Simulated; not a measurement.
# Sb2Be2Na2, PBE: a self-consistent calculation at fixed positions

Program: an electronic-structure code (development build), plane waves with its own PAW datasets. The cell matches entry 7221254 of the Crystallography Open Database, at 0.976 times its volume per atom.

## Input

Lengths are in Å, energies in eV and positions fractional. Keys for the starting density, mixing and convergence are left out.

```yaml
crystal:
  lattice:
    - [4.110557, 0.0, 0.0]
    - [-2.055278, 3.559847, 0.0]
    - [0.0, 0.0, 9.244785]
  atoms:
    - { symbol: Sb, position: [0.3333, 0.6667, 0.25] }
    - { symbol: Sb, position: [0.6666, 0.3333, 0.75] }
    - { symbol: Be, position: [0.3333, 0.6667, 0.75] }
    - { symbol: Be, position: [0.6666, 0.3333, 0.25] }
    - { symbol: Na, position: [0.0, 0.0, 0.0] }
    - { symbol: Na, position: [0.0, 0.0, 0.5] }
kpoints:
  mp_grid: { grid: [5, 5, 2], shift: [0.0, 0.0, 0.5] }
magnetization:
  spin_polarized: false
scf:
  occupations: { method: fermi_dirac }
  lower_state_search: "off"
hamiltonian:
  pseudopotentials: { kind: paw }
  xc: pbe
basis:
  ecutwfc: 420
```

## Result

- Free energy: -16128.3638 eV per cell, -2688.0606 eV per atom (its zero depends on the PAW datasets)
- Energy extrapolated to zero smearing: -16128.3627 eV per cell
- Valence electrons: 52
- k-points at the start of the run: 9
- Spin: not polarised

Electrons near each atom are the smooth valence density's integral over a sphere (radii in Å: Sb 1.40, Be 1.31, Na 1.40). The spheres may overlap, only waves up to 11 Å⁻¹ are summed, and the values aren't ionic charges.

| Atom | Electrons |
|---|---|
| Sb 1 | 13.34 |
| Sb 2 | 13.34 |
| Be 3 | 1.90 |
| Be 4 | 1.90 |
| Na 5 | 8.24 |
| Na 6 | 8.24 |

Long-wave Fourier components of the smooth valence density, as its integral over the cell times exp(-iG·r), in electrons:

| h k l | d, Å | Re | Im |
|---|---|---|---|
| 0 0 2 | 4.622 | -10.7 | 0.00 |
| 0 1 0 | 3.560 | 3.16 | 0.00 |
| 1 0 0 | 3.560 | 3.15 | 0.00 |
| 1 -1 0 | 3.560 | 3.15 | 0.00 |
| 0 1 1 | 3.322 | 15.6 | 0.00 |
| 0 1 -1 | 3.322 | -15.6 | 0.00 |
| 1 0 1 | 3.322 | -15.6 | 0.00 |
| 1 0 -1 | 3.322 | 15.6 | 0.00 |
| 1 -1 1 | 3.322 | 15.6 | 0.00 |
| 1 -1 -1 | 3.322 | -15.6 | 0.00 |
| 0 1 2 | 2.820 | 21.8 | 0.00 |
| 0 1 -2 | 2.820 | 21.8 | 0.00 |
| 1 0 2 | 2.820 | 21.8 | 0.00 |
| 1 0 -2 | 2.820 | 21.8 | 0.00 |

This state isn't known to be the ground state.
